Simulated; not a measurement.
# Ag7Sc2, PBE: a self-consistent calculation at fixed positions

Program: an electronic-structure code (development build), plane waves with its own PAW datasets. The cell is a crystal's, with a point defect. It was generated, and needn't be a real material.

## Input

Lengths are in Å, energies in eV and positions fractional. Keys for the starting density, mixing and convergence are left out.

```yaml
crystal:
  lattice:
    - [-3.244347, 3.1659, 5.897723]
    - [3.228511, -3.195401, 1.973268]
    - [3.24036, 3.192499, 1.949434]
  atoms:
    - { symbol: Ag, position: [0.362212, 0.160642, 0.576249] }
    - { symbol: Ag, position: [0.879666, 0.715451, 0.588224] }
    - { symbol: Ag, position: [0.185523, 0.597821, 0.871736] }
    - { symbol: Ag, position: [0.692848, 0.154499, 0.780703] }
    - { symbol: Ag, position: [0.126478, 0.321561, 0.347534] }
    - { symbol: Ag, position: [0.34642, 0.90919, 0.190349] }
    - { symbol: Ag, position: [0.775278, 0.392939, 0.247788] }
    - { symbol: Sc, position: [0.003918, 0.984763, 0.010157] }
    - { symbol: Sc, position: [0.500468, 0.514087, 0.980203] }
kpoints:
  mp_grid: { grid: [3, 4, 4], shift: [0.0, 0.0, 0.0] }
magnetization:
  spin_polarized: false
scf:
  occupations: { method: fermi_dirac }
  lower_state_search: "off"
hamiltonian:
  pseudopotentials: { kind: paw }
  xc: pbe
basis:
  ecutwfc: 420
```

## Result

- Free energy: -57403.8928 eV per cell, -6378.2103 eV per atom (its zero depends on the PAW datasets)
- Energy extrapolated to zero smearing: -57403.8204 eV per cell
- Valence electrons: 155
- k-points at the start of the run: 26
- Spin: not polarised

Electrons near each atom are the smooth valence density's integral over a sphere (radii in Å: Ag 1.40, Sc 1.40). The spheres may overlap, only waves up to 11 Å⁻¹ are summed, and the values aren't ionic charges.

| Atom | Electrons |
|---|---|
| Ag 1 | 18.33 |
| Ag 2 | 18.22 |
| Ag 3 | 18.39 |
| Ag 4 | 18.29 |
| Ag 5 | 18.41 |
| Ag 6 | 18.32 |
| Ag 7 | 18.24 |
| Sc 8 | 9.62 |
| Sc 9 | 9.69 |

Long-wave Fourier components of the smooth valence density, as its integral over the cell times exp(-iG·r), in electrons:

| h k l | d, Å | Re | Im |
|---|---|---|---|
| 1 0 0 | 6.738 | 7.10 | -10.7 |
| 0 1 0 | 4.638 | -4.91 | -15.9 |
| 1 0 1 | 4.618 | -16.9 | -8.37 |
| 0 0 1 | 4.556 | 0.04 | -0.43 |
| 1 -1 0 | 4.540 | -20.1 | -18.6 |
| 0 1 1 | 3.779 | -11.4 | 19.1 |
| 2 0 0 | 3.369 | -25.3 | 11.2 |
| 1 1 0 | 3.362 | -7.15 | 4.09 |
| 1 1 1 | 3.357 | -7.49 | 2.70 |
| 2 0 1 | 3.339 | 12.1 | -19.2 |
| 1 0 -1 | 3.271 | 2.50 | 0.19 |
| 2 -1 0 | 3.251 | 26.3 | 7.37 |
| 1 -1 -1 | 3.238 | -13.9 | 14.3 |
| 1 -1 1 | 3.194 | -13.5 | 19.3 |

This state isn't known to be the ground state.
